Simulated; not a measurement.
# Ni4Se4, BLYP with spin-orbit coupling: a self-consistent calculation at fixed positions

Program: an electronic-structure code (development build), plane waves with its own PAW datasets. The cell is a known structure type with other elements put in, at an estimated volume. It was generated, and needn't be a real material.

## Input

Lengths are in Å, energies in eV and positions fractional. Keys for the starting density, mixing and convergence are left out.

```yaml
crystal:
  lattice:
    - [6.397301, 0.0, 0.0]
    - [0.0, 5.923916, 0.0]
    - [0.0, 0.0, 3.773868]
  atoms:
    - { symbol: Ni, position: [0.19, 0.005, 0.25] }
    - { symbol: Ni, position: [0.81, 0.995, 0.75] }
    - { symbol: Ni, position: [0.69, 0.495, 0.75] }
    - { symbol: Ni, position: [0.31, 0.505, 0.25] }
    - { symbol: Se, position: [0.583, 0.188, 0.25] }
    - { symbol: Se, position: [0.417, 0.812, 0.75] }
    - { symbol: Se, position: [0.083, 0.312, 0.75] }
    - { symbol: Se, position: [0.917, 0.688, 0.25] }
kpoints:
  mp_grid: { grid: [3, 3, 5], shift: [0.0, 0.0, 0.0] }
magnetization:
  noncollinear: true
  spin_orbit: true
scf:
  occupations: { method: fermi_dirac }
hamiltonian:
  pseudopotentials: { kind: paw_fr }
  xc: blyp
basis:
  ecutwfc: 420
```

## Result

- Free energy: -45315.8019 eV per cell, -5664.4752 eV per atom (its zero depends on the PAW datasets)
- Energy extrapolated to zero smearing: -45315.6858 eV per cell
- Valence electrons: 136
- k-points at the start of the run: 12
- Spin: spinor wavefunctions, with every site's spin moment under 0.01 μB

Electrons near each atom are the smooth valence density's integral over a sphere (radii in Å: Ni 1.38, Se 1.40). The spheres may overlap, only waves up to 11 Å⁻¹ are summed, and the values aren't ionic charges.

| Atom | Electrons |
|---|---|
| Ni 1 | 17.32 |
| Ni 2 | 17.32 |
| Ni 3 | 17.32 |
| Ni 4 | 17.32 |
| Se 5 | 14.97 |
| Se 6 | 14.97 |
| Se 7 | 14.97 |
| Se 8 | 14.97 |

Long-wave Fourier components of the smooth valence density, as the integral over the cell of the density times exp(-iG·r), in electrons:

| h k l | d, Å | Re | Im |
|---|---|---|---|
| 1 1 0 | 4.347 | 5.72 | 0.00 |
| 1 -1 0 | 4.347 | 5.72 | 0.00 |
| 1 0 1 | 3.250 | -29.7 | 0.00 |
| 1 0 -1 | 3.250 | 29.7 | 0.00 |
| 2 0 0 | 3.199 | -18.1 | 0.00 |
| 0 2 0 | 2.962 | 23.3 | 0.00 |
| 1 1 1 | 2.850 | 33.1 | 0.00 |
| 1 1 -1 | 2.850 | -33.1 | 0.00 |
| 1 -1 1 | 2.850 | -33.1 | 0.00 |
| 1 -1 -1 | 2.850 | 33.1 | 0.00 |
| 2 1 0 | 2.815 | -34.4 | 0.00 |
| 2 -1 0 | 2.815 | 34.4 | 0.00 |
| 1 2 0 | 2.688 | 11.1 | 0.00 |
| 1 -2 0 | 2.688 | -11.1 | 0.00 |

This state isn't known to be the ground state.
